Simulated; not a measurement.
# ZnY, LDA: a self-consistent calculation at fixed positions

Program: an electronic-structure code (development build), plane waves with its own PAW datasets. The cell is a known structure type with other elements put in, at an estimated volume. It was generated, and needn't be a real material.

## Input

Lengths are in Å, energies in eV and positions fractional. Keys for the starting density, mixing and convergence are left out.

```yaml
crystal:
  lattice:
    - [3.73392, 0.0, 0.0]
    - [0.0, 3.73392, 0.0]
    - [0.0, 0.0, 3.73392]
  atoms:
    - { symbol: Zn, position: [0.0, 0.0, 0.0] }
    - { symbol: "Y", position: [0.5, 0.5, 0.5] }
kpoints:
  mp_grid: { grid: [5, 5, 5], shift: [0.5, 0.5, 0.5] }
magnetization:
  spin_polarized: false
scf:
  occupations: { method: gaussian, width: 0.1838 }
  lower_state_search: "off"
hamiltonian:
  pseudopotentials: { kind: paw }
  xc: lda
basis:
  ecutwfc: 420
```

## Result

- Free energy: -6992.1912 eV per cell, -3496.0956 eV per atom (its zero depends on the PAW datasets)
- Energy extrapolated to zero smearing: -6992.1698 eV per cell
- Valence electrons: 23
- k-points at the start of the run: 10
- Spin: not polarised

Electrons near each atom are the smooth valence density's integral over a sphere (radii in Å: Zn 1.40, Y 1.40). The spheres may overlap, only waves up to 11 Å⁻¹ are summed, and the values aren't ionic charges.

| Atom | Electrons |
|---|---|
| Zn 1 | 11.16 |
| Y 2 | 8.78 |

Long-wave Fourier components of the smooth valence density, as its integral over the cell times exp(-iG·r), in electrons:

| h k l | d, Å | Re | Im |
|---|---|---|---|
| 0 0 1 | 3.734 | 2.98 | 0.00 |
| 0 1 0 | 3.734 | 2.98 | 0.00 |
| 1 0 0 | 3.734 | 2.98 | 0.00 |
| 0 1 1 | 2.640 | 12.2 | 0.00 |
| 0 1 -1 | 2.640 | 12.2 | 0.00 |
| 1 0 1 | 2.640 | 12.2 | 0.00 |
| 1 0 -1 | 2.640 | 12.2 | 0.00 |
| 1 1 0 | 2.640 | 12.2 | 0.00 |
| 1 -1 0 | 2.640 | 12.2 | 0.00 |
| 1 1 1 | 2.156 | 3.34 | 0.00 |
| 1 1 -1 | 2.156 | 3.34 | 0.00 |
| 1 -1 1 | 2.156 | 3.34 | 0.00 |
| 1 -1 -1 | 2.156 | 3.34 | 0.00 |
| 0 0 2 | 1.867 | 8.47 | 0.00 |

This state isn't known to be the ground state.
